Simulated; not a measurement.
# PbCl3, a composed functional: a self-consistent calculation at fixed positions

Program: an electronic-structure code (development build), plane waves with its own PAW datasets. The system is an isolated atom, molecule or cluster in a periodic box.

## Input

Lengths are in Å, energies in eV and positions fractional. Keys for the starting density, mixing and convergence are left out.

```yaml
crystal:
  lattice:
    - [15.794741, 0.0, 0.0]
    - [0.0, 15.794741, 0.0]
    - [0.0, 0.0, 15.794741]
  atoms:
    - { symbol: Pb, position: [0.5, 0.5, 0.5] }
    - { symbol: Cl, position: [0.631871349, 0.5, 0.554174967] }
    - { symbol: Cl, position: [0.434064326, 0.614203938, 0.554174967] }
    - { symbol: Cl, position: [0.434064326, 0.385796062, 0.554174967] }
kpoints:
  mp_grid: { grid: [1, 1, 1], shift: [0, 0, 0] }
magnetization:
  spin_polarized: false
scf:
  occupations: { method: fermi_dirac }
hamiltonian:
  pseudopotentials: { kind: paw }
  xc:
    exchange: pbe
    correlation: pbe
    exx: { coeff: 0.221, omega: 0.118 }
basis:
  ecutwfc: 420
```

## Result

- Free energy: -15150.7562 eV per cell, -3787.6890 eV per atom (its zero depends on the PAW datasets)
- Valence electrons: 35
- k-points at the start of the run: 1
- Spin: not polarised

Electrons near each atom are the smooth valence density's integral over a sphere (radii in Å: Pb 1.40, Cl 1.28). The spheres may overlap, only waves up to 11 Å⁻¹ are summed, and the values aren't ionic charges.

| Atom | Electrons |
|---|---|
| Pb 1 | 12.35 |
| Cl 2 | 6.28 |
| Cl 3 | 6.28 |
| Cl 4 | 6.28 |

Long-wave Fourier components of the smooth valence density, as its integral over the cell times exp(-iG·r), in electrons:

| h k l | d, Å | Re | Im |
|---|---|---|---|
| 0 0 1 | 15.795 | -32.9 | 6.98 |
| 0 1 0 | 15.795 | -30.6 | 0.00 |
| 1 0 0 | 15.795 | -30.6 | -0.47 |
| 0 1 1 | 11.169 | 28.9 | -5.69 |
| 0 1 -1 | 11.169 | 28.9 | 5.69 |
| 1 0 1 | 11.169 | 29.0 | -5.26 |
| 1 0 -1 | 11.169 | 28.7 | 6.12 |
| 1 1 0 | 11.169 | 26.8 | -0.88 |
| 1 -1 0 | 11.169 | 26.8 | -0.88 |
| 1 1 1 | 9.119 | -25.1 | 5.35 |
| 1 1 -1 | 9.119 | -25.6 | -3.74 |
| 1 -1 1 | 9.119 | -25.1 | 5.35 |
| 1 -1 -1 | 9.119 | -25.6 | -3.74 |
| 0 0 2 | 7.897 | 27.3 | -12.1 |

This state isn't known to be the ground state.
